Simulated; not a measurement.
# Ta2Se4Nb2, PBE: a self-consistent calculation at fixed positions

Program: an electronic-structure code (development build), plane waves with its own PAW datasets. The cell is a known structure type with other elements put in, then strained and with its atoms displaced. It was generated, and needn't be a real material.

## Input

Lengths are in Å, energies in eV and positions fractional. Keys for the starting density, mixing and convergence are left out.

```yaml
crystal:
  lattice:
    - [3.226787, -0.025463, 0.073194]
    - [-1.635445, 2.873203, -0.002481]
    - [0.358399, 0.192893, 16.254827]
  atoms:
    - { symbol: Ta, position: [0.953126, 0.004245, 0.005235] }
    - { symbol: Ta, position: [0.024674, 0.029976, 0.486998] }
    - { symbol: Se, position: [0.266634, 0.624303, 0.149962] }
    - { symbol: Se, position: [0.623433, 0.336366, 0.647752] }
    - { symbol: Se, position: [0.346465, 0.628132, 0.342514] }
    - { symbol: Se, position: [0.635507, 0.353637, 0.855173] }
    - { symbol: Nb, position: [0.032194, 0.000778, 0.249426] }
    - { symbol: Nb, position: [0.09472, 0.090441, 0.748241] }
kpoints:
  mp_grid: { grid: [6, 6, 2], shift: [0.5, 0.5, 0.5] }
magnetization:
  spin_polarized: false
scf:
  occupations: { method: fermi_dirac }
  lower_state_search: "off"
hamiltonian:
  pseudopotentials: { kind: paw }
  xc: pbe
basis:
  ecutwfc: 420
```

## Result

- Free energy: -50843.3346 eV per cell, -6355.4168 eV per atom (its zero depends on the PAW datasets)
- Energy extrapolated to zero smearing: -50843.2151 eV per cell
- Valence electrons: 116
- k-points at the start of the run: 36
- Spin: not polarised

Electrons near each atom are the smooth valence density's integral over a sphere (radii in Å: Ta 1.40, Se 1.40, Nb 1.40). The spheres may overlap, only waves up to 11 Å⁻¹ are summed, and the values aren't ionic charges.

| Atom | Electrons |
|---|---|
| Ta 1 | 10.82 |
| Ta 2 | 10.79 |
| Se 3 | 15.46 |
| Se 4 | 15.52 |
| Se 5 | 15.57 |
| Se 6 | 15.31 |
| Nb 7 | 12.02 |
| Nb 8 | 11.92 |

Long-wave Fourier components of the smooth valence density, as its integral over the cell times exp(-iG·r), in electrons:

| h k l | d, Å | Re | Im |
|---|---|---|---|
| 0 0 1 | 16.239 | 0.78 | -2.30 |
| 0 0 2 | 8.120 | -18.9 | 0.43 |
| 0 0 3 | 5.413 | 1.25 | 0.25 |
| 0 0 4 | 4.060 | -6.06 | 1.18 |
| 0 0 5 | 3.248 | -3.54 | -4.28 |
| 0 1 0 | 2.860 | -2.84 | -7.21 |
| 1 -1 0 | 2.829 | 11.0 | -1.39 |
| 0 1 1 | 2.828 | 28.3 | 2.51 |
| 0 1 -1 | 2.805 | -30.0 | 0.39 |
| 1 -1 1 | 2.800 | 27.3 | 3.49 |
| 1 0 0 | 2.789 | 1.26 | -7.79 |
| 1 -1 -1 | 2.774 | -32.8 | -2.22 |
| 1 0 1 | 2.772 | -22.3 | -5.52 |
| 1 0 -1 | 2.726 | 27.3 | 8.68 |

This state isn't known to be the ground state.
